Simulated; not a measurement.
# Fe2Rb2Se4, r2SCAN with spin-orbit coupling: a self-consistent calculation at fixed positions

Program: an electronic-structure code (development build), plane waves with its own PAW datasets. The cell is a known structure type with other elements put in, then strained and with its atoms displaced. It was generated, and needn't be a real material.

## Input

Lengths are in Å, energies in eV and positions fractional. Keys for the starting density, mixing and convergence are left out.

```yaml
crystal:
  lattice:
    - [3.625408, 5.786635, -0.161447]
    - [3.819493, -5.906721, 0.069442]
    - [2.19106, 0.065694, -5.148418]
  atoms:
    - { symbol: Fe, position: [0.00577, 0.99731, 0.746856], spin: 4, spin_axis: [0.53077, 0.84718, -0.02364] }
    - { symbol: Fe, position: [0.000867, 0.992528, 0.244906], spin: 4, spin_axis: [0.53077, 0.84718, -0.02364] }
    - { symbol: Rb, position: [0.352282, 0.644333, 0.752143] }
    - { symbol: Rb, position: [0.652258, 0.35677, 0.263954] }
    - { symbol: Se, position: [0.280335, 0.070865, 0.93413] }
    - { symbol: Se, position: [0.919871, 0.699923, 0.557321] }
    - { symbol: Se, position: [0.708783, 0.935734, 0.065529] }
    - { symbol: Se, position: [0.086493, 0.30432, 0.445806] }
kpoints:
  mp_grid: { grid: [3, 3, 4], shift: [0.0, 0.0, 0.5] }
magnetization:
  noncollinear: true
  spin_orbit: true
scf:
  occupations: { method: fermi_dirac, width: 0.0681 }
hamiltonian:
  pseudopotentials: { kind: paw_fr }
  xc: r2scan
basis:
  ecutwfc: 500
```

## Result

- Free energy: -37422.6721 eV per cell, -4677.8340 eV per atom (its zero depends on the PAW datasets)
- Energy extrapolated to zero smearing: -37422.6719 eV per cell
- Valence electrons: 114
- k-points at the start of the run: 36
- Spin: spinor wavefunctions
- Total spin moment of the cell: about (0.0, 0.0, 0.0) μB

Electrons near each atom are the smooth valence density's integral over a sphere (radii in Å: Fe 1.40, Rb 1.40, Se 1.40). The spheres may overlap, only waves up to 11 Å⁻¹ are summed, and the values aren't ionic charges. The spin moments are the program's own, under a smooth weight round each atom that overlaps its neighbours', so an atom can show some of a neighbour's spin and they needn't add up to the total.

| Atom | Electrons | Spin moment (x, y, z), μB |
|---|---|---|
| Fe 1 | 15.97 | 1.59, 2.53, -0.07 |
| Fe 2 | 16.14 | -1.56, -2.50, 0.07 |
| Rb 3 | 7.46 | 0.00, 0.00, 0.00 |
| Rb 4 | 7.46 | 0.00, 0.00, 0.00 |
| Se 5 | 15.48 | -0.06, -0.09, 0.00 |
| Se 6 | 15.23 | -0.04, -0.06, 0.00 |
| Se 7 | 15.26 | 0.03, 0.05, 0.00 |
| Se 8 | 15.17 | 0.04, 0.07, 0.00 |

Long-wave Fourier components of the smooth valence density, as the integral over the cell of the density times exp(-iG·r), in electrons:

| h k l | d, Å | Re | Im |
|---|---|---|---|
| 0 1 0 | 6.003 | 37.0 | 0.53 |
| 1 -1 0 | 5.841 | 36.2 | -1.15 |
| 1 0 0 | 5.769 | 38.8 | -1.18 |
| 0 0 1 | 5.118 | -1.02 | 0.29 |
| 1 0 1 | 4.782 | -10.8 | 0.33 |
| 0 1 1 | 4.763 | 17.6 | 0.04 |
| 1 -1 1 | 3.928 | 8.19 | 1.38 |
| 1 -1 -1 | 3.775 | -7.68 | 0.10 |
| 1 1 1 | 3.578 | 6.13 | -0.52 |
| 1 -2 0 | 3.449 | 23.5 | -1.26 |
| 1 1 0 | 3.405 | 1.90 | 0.48 |
| 0 1 -1 | 3.376 | 37.9 | -0.04 |
| 2 -1 0 | 3.315 | 24.7 | -4.49 |
| 1 0 -1 | 3.284 | -36.0 | -0.57 |

This state isn't known to be the ground state.
